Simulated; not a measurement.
# BaGaHGe, a composed functional: a self-consistent calculation at fixed positions

Program: an electronic-structure code (development build), plane waves with its own PAW datasets. The cell is a known structure type with other elements put in, then strained and with its atoms displaced. It was generated, and needn't be a real material.

## Input

Lengths are in Å, energies in eV and positions fractional. Keys for the starting density, mixing and convergence are left out.

```yaml
crystal:
  lattice:
    - [4.371668, 0.013903, 0.012041]
    - [-2.173794, 3.751977, 0.009545]
    - [0.013993, 0.020887, 5.063962]
  atoms:
    - { symbol: Ba, position: [0.977886, 0.990323, 0.018646] }
    - { symbol: Ga, position: [0.699326, 0.359643, 0.554521] }
    - { symbol: H, position: [0.688933, 0.353653, 0.862879] }
    - { symbol: Ge, position: [0.339361, 0.658312, 0.446877] }
kpoints:
  mp_grid: { grid: [5, 5, 4], shift: [0.0, 0.0, 0.5] }
magnetization:
  spin_polarized: false
scf:
  occupations: { method: fermi_dirac }
  lower_state_search: "off"
hamiltonian:
  pseudopotentials: { kind: paw }
  xc:
    exchange: { pbe: { weight: 1.0, kappa: 0.783, mu: 0.247 } }
    correlation: pbe
basis:
  ecutwfc: 420
```

## Result

- Free energy: -14095.8578 eV per cell, -3523.9644 eV per atom (its zero depends on the PAW datasets)
- Energy extrapolated to zero smearing: -14095.8529 eV per cell
- Valence electrons: 38
- k-points at the start of the run: 50
- Spin: not polarised

Electrons near each atom are the smooth valence density's integral over a sphere (radii in Å: Ba 1.40, Ga 1.40, H 0.66, Ge 1.40). The spheres may overlap, only waves up to 11 Å⁻¹ are summed, and the values aren't ionic charges.

| Atom | Electrons |
|---|---|
| Ba 1 | 7.41 |
| Ga 2 | 12.28 |
| H 3 | 0.73 |
| Ge 4 | 13.01 |

Long-wave Fourier components of the smooth valence density, as its integral over the cell times exp(-iG·r), in electrons:

| h k l | d, Å | Re | Im |
|---|---|---|---|
| 0 0 1 | 5.064 | -14.9 | -0.31 |
| 1 0 0 | 3.789 | -4.54 | 1.78 |
| 1 -1 0 | 3.769 | -5.63 | 1.07 |
| 0 1 0 | 3.759 | -8.09 | 1.02 |
| 1 0 1 | 3.047 | 4.77 | 0.70 |
| 0 1 1 | 3.030 | 19.2 | -2.18 |
| 1 -1 1 | 3.024 | 17.7 | -2.19 |
| 1 -1 -1 | 3.022 | 5.60 | -0.25 |
| 1 0 -1 | 3.021 | 16.9 | 0.37 |
| 0 1 -1 | 3.006 | 8.01 | -0.31 |
| 0 0 2 | 2.532 | 15.2 | 0.28 |
| 2 -1 0 | 2.186 | 16.8 | -2.56 |
| 1 1 0 | 2.180 | 16.6 | -2.43 |
| 1 -2 0 | 2.168 | 16.9 | -0.09 |

This state isn't known to be the ground state.
